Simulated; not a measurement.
# Ti4Re4, r2SCAN: a self-consistent calculation at fixed positions

Program: an electronic-structure code (development build), plane waves with its own PAW datasets. The cell is a crystal's, with a point defect. It was generated, and needn't be a real material.

## Input

Lengths are in Å, energies in eV and positions fractional. Keys for the starting density, mixing and convergence are left out.

```yaml
crystal:
  lattice:
    - [2.988242, 2.985777, -3.004181]
    - [-3.011955, 3.001401, 2.996092]
    - [2.991638, -0.0159, 2.991676]
  atoms:
    - { symbol: Ti, position: [0.017111, 0.004575, 0.001447] }
    - { symbol: Re, position: [0.498846, 0.486957, 0.986472] }
    - { symbol: Re, position: [0.76469, 0.25658, 0.504424] }
    - { symbol: Re, position: [0.221911, 0.722278, 0.511094] }
    - { symbol: Ti, position: [0.266386, 0.243904, 0.506535] }
    - { symbol: Ti, position: [0.76326, 0.765472, 0.468587] }
    - { symbol: Ti, position: [0.503418, 0.027613, 0.983049] }
    - { symbol: Re, position: [0.998546, 0.498454, 0.02484] }
kpoints:
  mp_grid: { grid: [4, 4, 4], shift: [0.5, 0.5, 0.5] }
magnetization:
  spin_polarized: false
scf:
  occupations: { method: fermi_dirac }
  lower_state_search: "off"
hamiltonian:
  pseudopotentials: { kind: paw }
  xc: r2scan
basis:
  ecutwfc: 500
```

## Result

- Free energy: -53541.3365 eV per cell, -6692.6671 eV per atom (its zero depends on the PAW datasets)
- Energy extrapolated to zero smearing: -53541.2341 eV per cell
- Valence electrons: 108
- k-points at the start of the run: 32
- Spin: not polarised

Electrons near each atom are the smooth valence density's integral over a sphere (radii in Å: Ti 1.40, Re 1.40). The spheres may overlap, only waves up to 11 Å⁻¹ are summed, and the values aren't ionic charges.

| Atom | Electrons |
|---|---|
| Ti 1 | 11.60 |
| Re 2 | 14.19 |
| Re 3 | 14.25 |
| Re 4 | 14.22 |
| Ti 5 | 11.77 |
| Ti 6 | 11.65 |
| Ti 7 | 11.70 |
| Re 8 | 14.36 |

Long-wave Fourier components of the smooth valence density, as its integral over the cell times exp(-iG·r), in electrons:

| h k l | d, Å | Re | Im |
|---|---|---|---|
| 0 1 0 | 4.901 | -5.38 | -3.29 |
| 1 0 0 | 4.883 | 2.88 | -0.67 |
| 1 -1 0 | 4.243 | -3.59 | -3.59 |
| 0 0 1 | 4.231 | -0.06 | -0.22 |
| 0 1 -1 | 3.212 | -3.06 | -3.20 |
| 1 0 -1 | 3.207 | -4.53 | 2.44 |
| 0 1 1 | 3.193 | 0.30 | -0.94 |
| 1 0 1 | 3.188 | -0.13 | -3.69 |
| 1 -1 -1 | 2.996 | 2.01 | -0.97 |
| 1 -1 1 | 2.996 | 2.46 | -2.57 |
| 1 1 0 | 2.994 | 1.48 | 4.60 |
| 1 -2 0 | 2.561 | 3.28 | -1.49 |
| 2 -1 0 | 2.554 | -4.41 | 0.17 |
| 1 1 -1 | 2.452 | -0.13 | -4.38 |

This state isn't known to be the ground state.
